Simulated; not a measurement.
# H7Ba4, PBE: a self-consistent calculation at fixed positions

Program: an electronic-structure code (development build), plane waves with its own PAW datasets. The cell is a crystal's, with a point defect. It was generated, and needn't be a real material.

## Input

Lengths are in Å, energies in eV and positions fractional. Keys for the starting density, mixing and convergence are left out.

```yaml
crystal:
  lattice:
    - [6.940173, 0.017402, -0.002247]
    - [0.010679, 4.238201, -0.006885]
    - [-0.002599, -0.01298, 8.085667]
  atoms:
    - { symbol: H, position: [0.026767, 0.31159, 0.186187] }
    - { symbol: H, position: [0.430387, 0.756669, 0.682017] }
    - { symbol: H, position: [0.947811, 0.74549, 0.817332] }
    - { symbol: Ba, position: [0.29096, 0.300753, 0.88894] }
    - { symbol: Ba, position: [0.246528, 0.806533, 0.365966] }
    - { symbol: Ba, position: [0.751514, 0.198576, 0.62222] }
    - { symbol: Ba, position: [0.756724, 0.760518, 0.104884] }
    - { symbol: H, position: [0.660392, 0.294488, 0.894075] }
    - { symbol: H, position: [0.884572, 0.757014, 0.410292] }
    - { symbol: H, position: [0.122411, 0.229662, 0.555835] }
    - { symbol: H, position: [0.334134, 0.772528, 0.091211] }
kpoints:
  mp_grid: { grid: [3, 4, 3], shift: [0.5, 0.5, 0.0] }
magnetization:
  spin_polarized: false
scf:
  occupations: { method: fermi_dirac }
hamiltonian:
  pseudopotentials: { kind: paw }
  xc: pbe
basis:
  ecutwfc: 420
```

## Result

- Free energy: -23913.4210 eV per cell, -2173.9474 eV per atom (its zero depends on the PAW datasets)
- Energy extrapolated to zero smearing: -23913.3614 eV per cell
- Valence electrons: 47
- k-points at the start of the run: 18
- Spin: not polarised

Electrons near each atom are the smooth valence density's integral over a sphere (radii in Å: H 0.66, Ba 1.40). The spheres may overlap, only waves up to 11 Å⁻¹ are summed, and the values aren't ionic charges.

| Atom | Electrons |
|---|---|
| H 1 | 0.60 |
| H 2 | 0.60 |
| H 3 | 0.60 |
| Ba 4 | 7.34 |
| Ba 5 | 7.38 |
| Ba 6 | 7.35 |
| Ba 7 | 7.35 |
| H 8 | 0.66 |
| H 9 | 0.63 |
| H 10 | 0.62 |
| H 11 | 0.66 |

Long-wave Fourier components of the smooth valence density, as its integral over the cell times exp(-iG·r), in electrons:

| h k l | d, Å | Re | Im |
|---|---|---|---|
| 0 0 1 | 8.086 | 1.62 | 0.60 |
| 1 0 0 | 6.940 | 0.13 | -0.10 |
| 1 0 -1 | 5.268 | -0.49 | 2.66 |
| 1 0 1 | 5.265 | -4.16 | -2.09 |
| 0 1 0 | 4.238 | 1.97 | 1.25 |
| 0 0 2 | 4.043 | 1.69 | -0.29 |
| 0 1 -1 | 3.759 | -15.3 | 1.59 |
| 0 1 1 | 3.749 | 8.23 | -0.83 |
| 1 1 0 | 3.625 | 0.35 | 1.84 |
| 1 -1 0 | 3.609 | 0.09 | 0.58 |
| 1 0 -2 | 3.494 | -14.3 | 1.25 |
| 1 0 2 | 3.492 | 13.8 | 0.34 |
| 2 0 0 | 3.470 | -15.4 | 3.29 |
| 1 1 -1 | 3.312 | -5.85 | 1.42 |

This state isn't known to be the ground state.
